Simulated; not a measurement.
# EuCr2, PBE +U: a self-consistent calculation at fixed positions

Program: an electronic-structure code (development build), plane waves with its own PAW datasets. The cell is a known structure type with other elements put in, at an estimated volume. It was generated, and needn't be a real material.

## Input

Lengths are in Å, energies in eV and positions fractional. Keys for the starting density, mixing and convergence are left out.

```yaml
crystal:
  lattice:
    - [2.23820822, 3.87668636, 0.0]
    - [-2.23820822, 3.87668636, 0.0]
    - [0.0, 0.0, 3.1485494]
  atoms:
    - { symbol: Eu, position: [0.0, 0.0, 0.0], spin: 7.0 }
    - { symbol: Cr, position: [0.3333, 0.3334, 0.5], spin: -3.0 }
    - { symbol: Cr, position: [0.6666, 0.6667, 0.5], spin: 3.0 }
kpoints:
  mp_grid: { grid: [5, 5, 6], shift: [0.0, 0.0, 0.0] }
magnetization:
  spin_polarized: true
scf:
  occupations: { method: fermi_dirac }
hamiltonian:
  pseudopotentials: { kind: paw }
  xc: pbe
  hubbard:
    projectors: atomic
    sites:
      - { species: Cr, l: d, u: 5.69, j: 0.73 }
      - { species: Eu, l: f, u: 6.5, j: 0.87 }
basis:
  ecutwfc: 420
```

## Result

- Free energy: -15514.5733 eV per cell, -5171.5244 eV per atom (its zero depends on the PAW datasets)
- Energy extrapolated to zero smearing: -15514.5492 eV per cell
- Valence electrons: 45
- k-points at the start of the run: 52
- Spin: collinear
- Total spin moment of the cell: about 7.2 μB

Electrons near each atom are the smooth valence density's integral over a sphere (radii in Å: Eu 1.40, Cr 1.40). The spheres may overlap, only waves up to 11 Å⁻¹ are summed, and the values aren't ionic charges. The spin moments are the program's own, from other spheres that don't overlap.

| Atom | Electrons | Spin moment, μB |
|---|---|---|
| Eu 1 | 15.20 | 6.88 |
| Cr 2 | 13.36 | -3.85 |
| Cr 3 | 13.34 | 3.89 |

Long-wave Fourier components of the smooth valence density, as its integral over the cell times exp(-iG·r), in electrons:

| h k l | d, Å | Re | Im |
|---|---|---|---|
| 0 1 0 | 3.877 | 1.00 | -0.01 |
| 1 0 0 | 3.877 | 1.00 | -0.01 |
| 1 1 0 | 3.877 | 1.00 | 0.01 |
| 0 0 1 | 3.148 | -9.25 | 0.00 |
| 0 1 1 | 2.444 | 16.1 | 0.00 |
| 0 1 -1 | 2.444 | 16.1 | 0.00 |
| 1 0 1 | 2.444 | 16.0 | 0.01 |
| 1 0 -1 | 2.444 | 16.0 | 0.01 |
| 1 1 1 | 2.444 | 16.0 | 0.00 |
| 1 1 -1 | 2.444 | 16.0 | 0.00 |
| 1 -1 0 | 2.238 | 22.0 | 0.01 |
| 1 2 0 | 2.238 | 22.0 | 0.00 |
| 2 1 0 | 2.238 | 22.0 | 0.00 |
| 0 2 0 | 1.938 | -0.72 | 0.00 |

This state isn't known to be the ground state.
